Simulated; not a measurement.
# In2N2Sc6, revPBE: a self-consistent calculation at fixed positions

Program: an electronic-structure code (development build), plane waves with its own PAW datasets. The cell is a slab in vacuum. It was generated, and needn't be a real material.

## Input

Lengths are in Å, energies in eV and positions fractional. Keys for the starting density, mixing and convergence are left out.

```yaml
crystal:
  lattice:
    - [4.4885, 0.0, 0.0]
    - [0.010148, -4.48222, 0.0]
    - [0.0, 0.0, 21.870921]
  atoms:
    - { symbol: In, position: [0.062186, 0.966457, 0.155485] }
    - { symbol: In, position: [0.010178, 0.964561, 0.370367] }
    - { symbol: "N", position: [0.494797, 0.480337, 0.063868] }
    - { symbol: "N", position: [0.435819, 0.517223, 0.25794] }
    - { symbol: Sc, position: [0.952293, 0.466357, 0.046434] }
    - { symbol: Sc, position: [0.003535, 0.439088, 0.260307] }
    - { symbol: Sc, position: [0.510107, 0.513371, 0.152059] }
    - { symbol: Sc, position: [0.438352, 0.480667, 0.346897] }
    - { symbol: Sc, position: [0.520177, 0.997767, 0.057363] }
    - { symbol: Sc, position: [0.519455, 0.998277, 0.25646] }
kpoints:
  mp_grid: { grid: [4, 4, 1], shift: [0.5, 0.0, 0.0] }
magnetization:
  spin_polarized: false
scf:
  occupations: { method: fermi_dirac }
  lower_state_search: "off"
hamiltonian:
  pseudopotentials: { kind: paw }
  xc: revpbe
basis:
  ecutwfc: 420
```

## Result

- Free energy: -24816.7623 eV per cell, -2481.6762 eV per atom (its zero depends on the PAW datasets)
- Energy extrapolated to zero smearing: -24816.6362 eV per cell
- Valence electrons: 102
- k-points at the start of the run: 8
- Spin: not polarised

Electrons near each atom are the smooth valence density's integral over a sphere (radii in Å: In 1.40, N 1.02, Sc 1.40). The spheres may overlap, only waves up to 11 Å⁻¹ are summed, and the values aren't ionic charges.

| Atom | Electrons |
|---|---|
| In 1 | 11.64 |
| In 2 | 11.46 |
| N 3 | 4.95 |
| N 4 | 5.02 |
| Sc 5 | 9.59 |
| Sc 6 | 9.87 |
| Sc 7 | 9.93 |
| Sc 8 | 9.84 |
| Sc 9 | 9.63 |
| Sc 10 | 9.69 |

Long-wave Fourier components of the smooth valence density, as its integral over the cell times exp(-iG·r), in electrons:

| h k l | d, Å | Re | Im |
|---|---|---|---|
| 0 0 1 | 21.871 | 22.1 | -73.3 |
| 0 0 2 | 10.935 | -18.2 | -12.7 |
| 0 0 3 | 7.290 | 13.8 | -11.7 |
| 0 0 4 | 5.468 | -5.97 | -20.5 |
| 1 0 0 | 4.489 | -4.96 | -4.57 |
| 0 1 0 | 4.482 | -4.38 | -0.67 |
| 1 0 1 | 4.397 | -11.7 | 7.80 |
| 1 0 -1 | 4.397 | -0.52 | -0.56 |
| 0 1 1 | 4.391 | -4.85 | 1.71 |
| 0 1 -1 | 4.391 | -4.58 | -4.12 |
| 0 0 5 | 4.374 | -1.12 | -5.83 |
| 1 0 2 | 4.152 | 5.19 | 11.8 |
| 1 0 -2 | 4.152 | 0.21 | -0.21 |
| 0 1 2 | 4.147 | 1.97 | 2.13 |

This state isn't known to be the ground state.
